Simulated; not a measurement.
# S2KRh2, PBEsol: a self-consistent calculation at fixed positions

Program: an electronic-structure code (development build), plane waves with its own PAW datasets. The cell is a known structure type with other elements put in, at an estimated volume. It was generated, and needn't be a real material.

## Input

Lengths are in Å, energies in eV and positions fractional. Keys for the starting density, mixing and convergence are left out.

```yaml
crystal:
  lattice:
    - [0.0, 3.818666, 0.0]
    - [3.818666, 0.0, 0.0]
    - [1.909333, 1.909333, -6.461311]
  atoms:
    - { symbol: S, position: [0.36, 0.36, 0.28] }
    - { symbol: S, position: [0.64, 0.64, 0.72] }
    - { symbol: K, position: [0.0, 0.0, 0.0] }
    - { symbol: Rh, position: [0.75, 0.25, 0.5] }
    - { symbol: Rh, position: [0.25, 0.75, 0.5] }
kpoints:
  mp_grid: { grid: [5, 5, 3], shift: [0.5, 0.5, 0.0] }
magnetization:
  spin_polarized: false
scf:
  occupations: { method: fermi_dirac, width: 0.0675 }
  lower_state_search: "off"
hamiltonian:
  pseudopotentials: { kind: paw }
  xc: pbesol
basis:
  ecutwfc: 420
```

## Result

- Free energy: -15966.0107 eV per cell, -3193.2021 eV per atom (its zero depends on the PAW datasets)
- Energy extrapolated to zero smearing: -15965.9793 eV per cell
- Valence electrons: 55
- k-points at the start of the run: 24
- Spin: not polarised

Electrons near each atom are the smooth valence density's integral over a sphere (radii in Å: S 1.32, K 1.40, Rh 1.40). The spheres may overlap, only waves up to 11 Å⁻¹ are summed, and the values aren't ionic charges.

| Atom | Electrons |
|---|---|
| S 1 | 5.53 |
| S 2 | 5.53 |
| K 3 | 7.86 |
| Rh 4 | 16.52 |
| Rh 5 | 16.52 |

Long-wave Fourier components of the smooth valence density, as its integral over the cell times exp(-iG·r), in electrons:

| h k l | d, Å | Re | Im |
|---|---|---|---|
| 0 0 1 | 6.461 | -24.7 | 0.00 |
| 0 1 0 | 3.662 | 1.52 | 0.00 |
| 0 1 1 | 3.662 | 1.52 | 0.00 |
| 1 0 0 | 3.662 | 1.52 | 0.00 |
| 1 0 1 | 3.662 | 1.52 | 0.00 |
| 0 0 2 | 3.231 | 22.5 | 0.00 |
| 0 1 2 | 2.857 | 8.83 | 0.00 |
| 0 1 -1 | 2.857 | 8.83 | 0.00 |
| 1 0 2 | 2.857 | 8.83 | 0.00 |
| 1 0 -1 | 2.857 | 8.83 | 0.00 |
| 1 1 1 | 2.700 | -10.6 | 0.00 |
| 1 -1 0 | 2.700 | -10.7 | 0.00 |
| 1 1 0 | 2.491 | 21.4 | 0.00 |
| 1 1 2 | 2.491 | 21.4 | 0.00 |

This state isn't known to be the ground state.
